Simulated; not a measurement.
# KBe2As2, a composed functional: a self-consistent calculation at fixed positions

Program: an electronic-structure code (development build), plane waves with its own PAW datasets. The cell is a known structure type with other elements put in, at an estimated volume. It was generated, and needn't be a real material.

## Input

Lengths are in Å, energies in eV and positions fractional. Keys for the starting density, mixing and convergence are left out.

```yaml
crystal:
  lattice:
    - [3.789602, 0.0, 0.0]
    - [-1.894801, 3.281894, 0.0]
    - [-1.894801, 1.093961, 8.697033]
  atoms:
    - { symbol: K, position: [0.0, 0.0, 0.0] }
    - { symbol: Be, position: [0.2103, 0.7897, 0.6309] }
    - { symbol: Be, position: [0.7897, 0.2103, 0.3691] }
    - { symbol: As, position: [0.4074, 0.5926, 0.2222] }
    - { symbol: As, position: [0.5926, 0.4074, 0.7778] }
kpoints:
  mp_grid: { grid: [4, 4, 1], shift: [0, 0, 0] }
magnetization:
  spin_polarized: false
scf:
  occupations: { method: fermi_dirac, width: 0.0551 }
hamiltonian:
  pseudopotentials: { kind: paw }
  xc:
    exchange: pbe
    correlation: pbe
    exx: { coeff: 0.479, omega: 0.137 }
basis:
  ecutwfc: 420
```

## Result

The hybrid ran on the mesh above. Its free energy and density were then corrected to a 6×6×2 mesh, by adding the change that a PBE run showed between the two meshes.

- Free energy: -11438.7824 eV per cell, -2287.7565 eV per atom (its zero depends on the PAW datasets)
- Valence electrons: 43
- k-points at the start of the run: 7
- Spin: not polarised

Electrons near each atom are the smooth valence density's integral over a sphere (radii in Å: K 1.40, Be 1.31, As 1.40). The spheres may overlap, only waves up to 11 Å⁻¹ are summed, and the values aren't ionic charges.

| Atom | Electrons |
|---|---|
| K 1 | 8.02 |
| Be 2 | 1.30 |
| Be 3 | 1.30 |
| As 4 | 13.98 |
| As 5 | 13.98 |

Long-wave Fourier components of the smooth valence density, as its integral over the cell times exp(-iG·r), in electrons:

| h k l | d, Å | Re | Im |
|---|---|---|---|
| 0 0 1 | 8.697 | 10.9 | 0.00 |
| 0 0 2 | 4.348 | -17.0 | 0.00 |
| 0 1 0 | 3.256 | -12.1 | 0.00 |
| 1 0 0 | 3.256 | -12.1 | 0.00 |
| 1 -1 -1 | 3.256 | -12.2 | 0.00 |
| 0 1 1 | 3.183 | 12.8 | 0.00 |
| 1 0 -1 | 3.183 | 12.8 | 0.00 |
| 1 -1 0 | 3.183 | 12.8 | 0.00 |
| 0 1 -1 | 2.932 | -8.04 | 0.00 |
| 1 0 1 | 2.932 | -8.04 | 0.00 |
| 1 -1 -2 | 2.932 | -8.09 | 0.00 |
| 0 0 3 | 2.899 | -3.87 | 0.00 |
| 0 1 2 | 2.778 | 23.6 | 0.00 |
| 1 0 -2 | 2.778 | 23.6 | 0.00 |

This state isn't known to be the ground state.
